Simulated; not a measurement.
# O6La2Mo, r2SCAN: a self-consistent calculation at fixed positions

Program: an electronic-structure code (development build), plane waves with its own PAW datasets. The cell is strained, with displaced atoms. It was generated, and needn't be a real material. It carries a charge of -1 e.

## Input

Lengths are in Å, energies in eV and positions fractional. Keys for the starting density, mixing and convergence are left out.

```yaml
crystal:
  lattice:
    - [-0.04611, 4.170391, 0.037428]
    - [4.146187, -0.04611, -0.051445]
    - [2.150627, 1.988959, -8.319659]
  atoms:
    - { symbol: O, position: [0.323456, 0.297981, 0.882566] }
    - { symbol: O, position: [0.678318, 0.190014, 0.121105] }
    - { symbol: O, position: [0.848527, 0.800606, 0.875295] }
    - { symbol: O, position: [0.211693, 0.691331, 0.121499] }
    - { symbol: O, position: [0.759101, 0.260518, 0.49322] }
    - { symbol: O, position: [0.260682, 0.753734, 0.506274] }
    - { symbol: La, position: [0.167989, 0.176182, 0.656969] }
    - { symbol: La, position: [0.832948, 0.825878, 0.346582] }
    - { symbol: Mo, position: [0.508247, 0.474514, 0.00014] }
kpoints:
  mp_grid: { grid: [5, 5, 2], shift: [0.5, 0.5, 0.0] }
magnetization:
  spin_polarized: false
scf:
  occupations: { method: fermi_dirac }
  lower_state_search: "off"
hamiltonian:
  pseudopotentials: { kind: paw }
  xc: r2scan
total_charge: -1
basis:
  ecutwfc: 500
```

## Result

- Free energy: -20908.5860 eV per cell, -2323.1762 eV per atom (its zero depends on the PAW datasets)
- Energy extrapolated to zero smearing: -20908.5067 eV per cell
- Valence electrons: 73
- k-points at the start of the run: 26
- Spin: not polarised

Electrons near each atom are the smooth valence density's integral over a sphere (radii in Å: O 0.95, La 1.40, Mo 1.40). The spheres may overlap, only waves up to 11 Å⁻¹ are summed, and the values aren't ionic charges.

| Atom | Electrons |
|---|---|
| O 1 | 5.89 |
| O 2 | 5.94 |
| O 3 | 5.75 |
| O 4 | 5.73 |
| O 5 | 5.73 |
| O 6 | 5.73 |
| La 7 | 8.34 |
| La 8 | 8.30 |
| Mo 9 | 14.66 |

Long-wave Fourier components of the smooth valence density, as the integral over the cell of the density times exp(-iG·r), in electrons:

| h k l | d, Å | Re | Im |
|---|---|---|---|
| 0 0 1 | 8.310 | 7.36 | 0.08 |
| 0 0 2 | 4.155 | 17.0 | 0.12 |
| 1 0 0 | 4.061 | -3.89 | -0.36 |
| 0 1 1 | 4.044 | -3.90 | -1.60 |
| 1 0 1 | 4.027 | -4.22 | 0.99 |
| 0 1 0 | 3.999 | -4.09 | -1.47 |
| 1 0 -1 | 3.359 | -18.4 | -1.48 |
| 0 1 2 | 3.358 | -17.3 | -1.45 |
| 1 0 2 | 3.304 | -18.7 | 1.95 |
| 0 1 -1 | 3.281 | -16.6 | -1.61 |
| 1 -1 0 | 2.972 | 5.91 | -3.19 |
| 1 1 1 | 2.908 | 5.97 | 1.99 |
| 1 -1 -1 | 2.825 | 10.3 | -15.0 |
| 1 -1 1 | 2.772 | 12.7 | 9.01 |

This state isn't known to be the ground state.
